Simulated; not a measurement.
# Br2N2Ti2, r2SCAN: a self-consistent calculation at fixed positions

Program: an electronic-structure code (development build), plane waves with its own PAW datasets. The cell is a known structure type with other elements put in, then strained and with its atoms displaced. It was generated, and needn't be a real material.

## Input

Lengths are in Å, energies in eV and positions fractional. Keys for the starting density, mixing and convergence are left out.

```yaml
crystal:
  lattice:
    - [4.103837, 0.026283, 0.002701]
    - [0.02175, 3.343322, 0.006543]
    - [0.005353, 0.015671, 8.268607]
  atoms:
    - { symbol: Br, position: [0.991647, 0.99447, 0.321795] }
    - { symbol: Br, position: [0.485373, 0.504439, 0.660023] }
    - { symbol: "N", position: [0.996895, 0.000529, 0.948771] }
    - { symbol: "N", position: [0.500302, 0.48872, 0.04723] }
    - { symbol: Ti, position: [0.009774, 0.510812, 0.105175] }
    - { symbol: Ti, position: [0.507147, 0.005288, 0.892307] }
kpoints:
  mp_grid: { grid: [5, 5, 2], shift: [0.5, 0.0, 0.5] }
magnetization:
  spin_polarized: false
scf:
  occupations: { method: fermi_dirac }
  lower_state_search: "off"
hamiltonian:
  pseudopotentials: { kind: paw }
  xc: r2scan
basis:
  ecutwfc: 500
```

## Result

- Free energy: -11372.9133 eV per cell, -1895.4855 eV per atom (its zero depends on the PAW datasets)
- Energy extrapolated to zero smearing: -11372.9132 eV per cell
- Valence electrons: 48
- k-points at the start of the run: 25
- Spin: not polarised

Electrons near each atom are the smooth valence density's integral over a sphere (radii in Å: Br 1.40, N 1.02, Ti 1.40). The spheres may overlap, only waves up to 11 Å⁻¹ are summed, and the values aren't ionic charges.

| Atom | Electrons |
|---|---|
| Br 1 | 6.23 |
| Br 2 | 6.16 |
| N 3 | 4.88 |
| N 4 | 4.88 |
| Ti 5 | 11.21 |
| Ti 6 | 11.12 |

Long-wave Fourier components of the smooth valence density, as the integral over the cell of the density times exp(-iG·r), in electrons:

| h k l | d, Å | Re | Im |
|---|---|---|---|
| 0 0 1 | 8.269 | 20.3 | -0.08 |
| 0 0 2 | 4.134 | 6.28 | -0.34 |
| 1 0 0 | 4.104 | 0.02 | -0.23 |
| 1 0 1 | 3.678 | 0.36 | -14.4 |
| 1 0 -1 | 3.674 | 0.51 | 14.5 |
| 0 1 0 | 3.343 | 0.01 | 0.21 |
| 0 1 1 | 3.103 | 0.64 | 5.69 |
| 0 1 -1 | 3.095 | -0.20 | -5.97 |
| 1 0 2 | 2.914 | -1.50 | -5.14 |
| 1 0 -2 | 2.911 | 0.67 | 5.22 |
| 0 0 3 | 2.756 | 3.05 | 0.84 |
| 1 1 0 | 2.608 | -2.33 | 1.92 |
| 0 1 2 | 2.604 | -0.17 | 19.2 |
| 0 1 -2 | 2.595 | -1.18 | -19.5 |

This state isn't known to be the ground state.
